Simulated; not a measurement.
# Ce12Ru4, r2SCAN: a self-consistent calculation at fixed positions

Program: an electronic-structure code (development build), plane waves with its own PAW datasets. The cell is strained, with displaced atoms. It was generated, and needn't be a real material.

## Input

Lengths are in Å, energies in eV and positions fractional. Keys for the starting density, mixing and convergence are left out.

```yaml
crystal:
  lattice:
    - [7.30746886, 0.00662089, -0.00097621]
    - [0.0090171, 9.97130731, -0.00565479]
    - [-0.00086527, -0.00368023, 6.46490374]
  atoms:
    - { symbol: Ce, position: [0.15824624, 0.07178676, 0.66635148] }
    - { symbol: Ce, position: [0.34464038, 0.9347462, 0.17249658] }
    - { symbol: Ce, position: [0.67611848, 0.43908922, 0.83309013] }
    - { symbol: Ce, position: [0.82763738, 0.56422217, 0.31676906] }
    - { symbol: Ce, position: [0.82986636, 0.93079067, 0.34809847] }
    - { symbol: Ce, position: [0.64207553, 0.05993064, 0.84066103] }
    - { symbol: Ce, position: [0.33815849, 0.56594512, 0.16199359] }
    - { symbol: Ce, position: [0.16801417, 0.4401098, 0.6537859] }
    - { symbol: Ce, position: [0.03704705, 0.23867383, 0.13790751] }
    - { symbol: Ce, position: [0.46338232, 0.74865486, 0.63864538] }
    - { symbol: Ce, position: [0.53931928, 0.25531236, 0.35667908] }
    - { symbol: Ce, position: [0.93956982, 0.75118199, 0.85619579] }
    - { symbol: Ru, position: [0.37585888, 0.24614254, 0.9745133] }
    - { symbol: Ru, position: [0.14186286, 0.73325167, 0.4718959] }
    - { symbol: Ru, position: [0.87446143, 0.25533617, 0.52466088] }
    - { symbol: Ru, position: [0.65133658, 0.75591818, 0.02329162] }
kpoints:
  mp_grid: { grid: [3, 2, 3], shift: [0.5, 0.0, 0.5] }
magnetization:
  spin_polarized: false
scf:
  occupations: { method: fermi_dirac, width: 0.0841 }
  lower_state_search: standard
hamiltonian:
  pseudopotentials: { kind: paw }
  xc: r2scan
basis:
  ecutwfc: 500
```

## Result

- Free energy: -102640.7882 eV per cell, -6415.0493 eV per atom (its zero depends on the PAW datasets)
- Energy extrapolated to zero smearing: -102640.0985 eV per cell
- Valence electrons: 208
- k-points at the start of the run: 10
- Spin: not polarised

Electrons near each atom are the smooth valence density's integral over a sphere (radii in Å: Ce 1.40, Ru 1.40). The spheres may overlap, only waves up to 11 Å⁻¹ are summed, and the values aren't ionic charges.

| Atom | Electrons |
|---|---|
| Ce 1 | 9.33 |
| Ce 2 | 9.33 |
| Ce 3 | 9.33 |
| Ce 4 | 9.34 |
| Ce 5 | 9.32 |
| Ce 6 | 9.36 |
| Ce 7 | 9.33 |
| Ce 8 | 9.32 |
| Ce 9 | 9.42 |
| Ce 10 | 9.46 |
| Ce 11 | 9.43 |
| Ce 12 | 9.59 |
| Ru 13 | 15.24 |
| Ru 14 | 15.23 |
| Ru 15 | 15.23 |
| Ru 16 | 15.45 |

Long-wave Fourier components of the smooth valence density, as its integral over the cell times exp(-iG·r), in electrons:

| h k l | d, Å | Re | Im |
|---|---|---|---|
| 0 1 0 | 9.971 | -1.19 | 0.72 |
| 1 0 0 | 7.308 | -1.57 | 2.66 |
| 0 0 1 | 6.465 | -0.18 | -0.71 |
| 1 1 0 | 5.899 | -4.88 | 0.03 |
| 1 -1 0 | 5.889 | 0.42 | 0.70 |
| 0 1 -1 | 5.427 | -2.58 | -0.43 |
| 0 1 1 | 5.422 | 7.87 | 0.46 |
| 0 2 0 | 4.986 | -40.4 | -2.65 |
| 1 0 -1 | 4.843 | -31.3 | 3.29 |
| 1 0 1 | 4.841 | -32.1 | 3.87 |
| 1 1 -1 | 4.360 | -33.0 | 2.45 |
| 1 1 1 | 4.356 | -32.2 | -1.03 |
| 1 -1 1 | 4.355 | 31.6 | -3.58 |
| 1 -1 -1 | 4.353 | 32.1 | -5.47 |

This state isn't known to be the ground state.
